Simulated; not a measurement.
# Hf3Cd2, r2SCAN: a self-consistent calculation at fixed positions

Program: an electronic-structure code (development build), plane waves with its own PAW datasets. The cell is a known structure type with other elements put in, at an estimated volume. It was generated, and needn't be a real material.

## Input

Lengths are in Å, energies in eV and positions fractional. Keys for the starting density, mixing and convergence are left out.

```yaml
crystal:
  lattice:
    - [8.020747, 0.0, 0.0]
    - [0.0, 6.653343, 0.0]
    - [0.0, 0.0, 5.408392]
  atoms:
    - { symbol: Hf, position: [0.5, 0.0, 0.0] }
    - { symbol: Cd, position: [0.5, 0.5, 0.5] }
    - { symbol: Hf, position: [0.0, 0.0, 0.5] }
    - { symbol: Cd, position: [0.5, 0.0, 0.5] }
    - { symbol: Hf, position: [0.0, 0.0, 0.0] }
kpoints:
  mp_grid: { grid: [3, 3, 4], shift: [0.0, 0.0, 0.0] }
magnetization:
  spin_polarized: false
scf:
  occupations: { method: fermi_dirac }
  lower_state_search: "off"
hamiltonian:
  pseudopotentials: { kind: paw }
  xc: r2scan
basis:
  ecutwfc: 500
```

## Result

- Free energy: -63722.6461 eV per cell, -12744.5292 eV per atom (its zero depends on the PAW datasets)
- Energy extrapolated to zero smearing: -63722.4886 eV per cell
- Valence electrons: 118
- k-points at the start of the run: 12
- Spin: not polarised

Electrons near each atom are the smooth valence density's integral over a sphere (radii in Å: Hf 1.40, Cd 1.40). The spheres may overlap, only waves up to 11 Å⁻¹ are summed, and the values aren't ionic charges.

| Atom | Electrons |
|---|---|
| Hf 1 | 23.61 |
| Cd 2 | 18.52 |
| Hf 3 | 23.88 |
| Cd 4 | 18.84 |
| Hf 5 | 23.85 |

Long-wave Fourier components of the smooth valence density, as its integral over the cell times exp(-iG·r), in electrons:

| h k l | d, Å | Re | Im |
|---|---|---|---|
| 1 0 0 | 8.021 | -13.3 | 0.00 |
| 0 1 0 | 6.653 | 70.7 | 0.00 |
| 0 0 1 | 5.408 | -12.6 | 0.00 |
| 1 1 0 | 5.121 | 22.2 | 0.00 |
| 1 -1 0 | 5.121 | 22.2 | 0.00 |
| 1 0 1 | 4.484 | 12.1 | 0.00 |
| 1 0 -1 | 4.484 | 12.1 | 0.00 |
| 0 1 1 | 4.197 | 20.4 | 0.00 |
| 0 1 -1 | 4.197 | 20.4 | 0.00 |
| 2 0 0 | 4.010 | 91.7 | 0.00 |
| 1 1 1 | 3.719 | -19.4 | 0.00 |
| 1 1 -1 | 3.719 | -19.4 | 0.00 |
| 1 -1 1 | 3.719 | -19.4 | 0.00 |
| 1 -1 -1 | 3.719 | -19.4 | 0.00 |

This state isn't known to be the ground state.
